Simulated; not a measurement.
# C6Al4Zr3, PBE: a self-consistent calculation at fixed positions

Program: an electronic-structure code (development build), plane waves with its own PAW datasets. The cell is strained, with displaced atoms. It was generated, and needn't be a real material.

## Input

Lengths are in Å, energies in eV and positions fractional. Keys for the starting density, mixing and convergence are left out.

```yaml
crystal:
  lattice:
    - [1.69986, 2.865675, 0.000897]
    - [-1.608001, 2.81264, -0.055473]
    - [0.246733, -2.047807, 16.579489]
  atoms:
    - { symbol: C, position: [0.971623, 0.024685, 0.00297] }
    - { symbol: Al, position: [0.539288, 0.536664, 0.611682] }
    - { symbol: C, position: [0.375041, 0.368243, 0.162643] }
    - { symbol: Zr, position: [0.905567, 0.912914, 0.753746] }
    - { symbol: C, position: [0.219468, 0.231205, 0.654618] }
    - { symbol: Al, position: [0.447915, 0.462729, 0.343077] }
    - { symbol: C, position: [0.638748, 0.616301, 0.827401] }
    - { symbol: C, position: [0.492858, 0.499795, 0.491815] }
    - { symbol: Al, position: [0.088624, 0.050173, 0.223785] }
    - { symbol: C, position: [0.152124, 0.088711, 0.338774] }
    - { symbol: Al, position: [0.149302, 0.164256, 0.468019] }
    - { symbol: Zr, position: [0.325696, 0.309619, 0.917256] }
    - { symbol: Zr, position: [0.700305, 0.689498, 0.07718] }
kpoints:
  mp_grid: { grid: [6, 6, 1], shift: [0.0, 0.0, 0.0] }
magnetization:
  spin_polarized: false
scf:
  occupations: { method: fermi_dirac, width: 0.0468 }
  lower_state_search: "off"
hamiltonian:
  pseudopotentials: { kind: paw }
  xc: pbe
basis:
  ecutwfc: 420
```

## Result

- Free energy: -16211.4361 eV per cell, -1247.0335 eV per atom (its zero depends on the PAW datasets)
- Energy extrapolated to zero smearing: -16211.4298 eV per cell
- Valence electrons: 72
- k-points at the start of the run: 20
- Spin: not polarised

Electrons near each atom are the smooth valence density's integral over a sphere (radii in Å: C 1.06, Al 1.40, Zr 1.40). The spheres may overlap, only waves up to 11 Å⁻¹ are summed, and the values aren't ionic charges.

| Atom | Electrons |
|---|---|
| C 1 | 3.92 |
| Al 2 | 2.92 |
| C 3 | 3.86 |
| Zr 4 | 10.31 |
| C 5 | 3.89 |
| Al 6 | 3.25 |
| C 7 | 3.89 |
| C 8 | 4.04 |
| Al 9 | 2.81 |
| C 10 | 4.25 |
| Al 11 | 3.07 |
| Zr 12 | 10.24 |
| Zr 13 | 10.40 |

Long-wave Fourier components of the smooth valence density, as its integral over the cell times exp(-iG·r), in electrons:

| h k l | d, Å | Re | Im |
|---|---|---|---|
| 0 0 1 | 16.552 | 14.2 | 7.87 |
| 0 0 2 | 8.276 | 0.89 | 0.81 |
| 0 0 3 | 5.517 | 0.84 | -8.52 |
| 0 0 4 | 4.138 | -0.01 | -1.25 |
| 0 0 5 | 3.310 | -7.83 | 4.44 |
| 1 0 0 | 2.896 | -1.30 | -1.08 |
| 1 0 -1 | 2.872 | 0.31 | 0.47 |
| 1 1 -1 | 2.836 | 0.14 | 2.62 |
| 1 0 1 | 2.834 | -2.58 | 6.76 |
| 1 1 0 | 2.813 | -2.42 | 2.08 |
| 0 1 -1 | 2.811 | -1.09 | -0.83 |
| 0 1 0 | 2.806 | -0.57 | -1.67 |
| 1 1 -2 | 2.778 | 0.11 | -5.85 |
| 1 0 -2 | 2.767 | -11.2 | -0.99 |

This state isn't known to be the ground state.
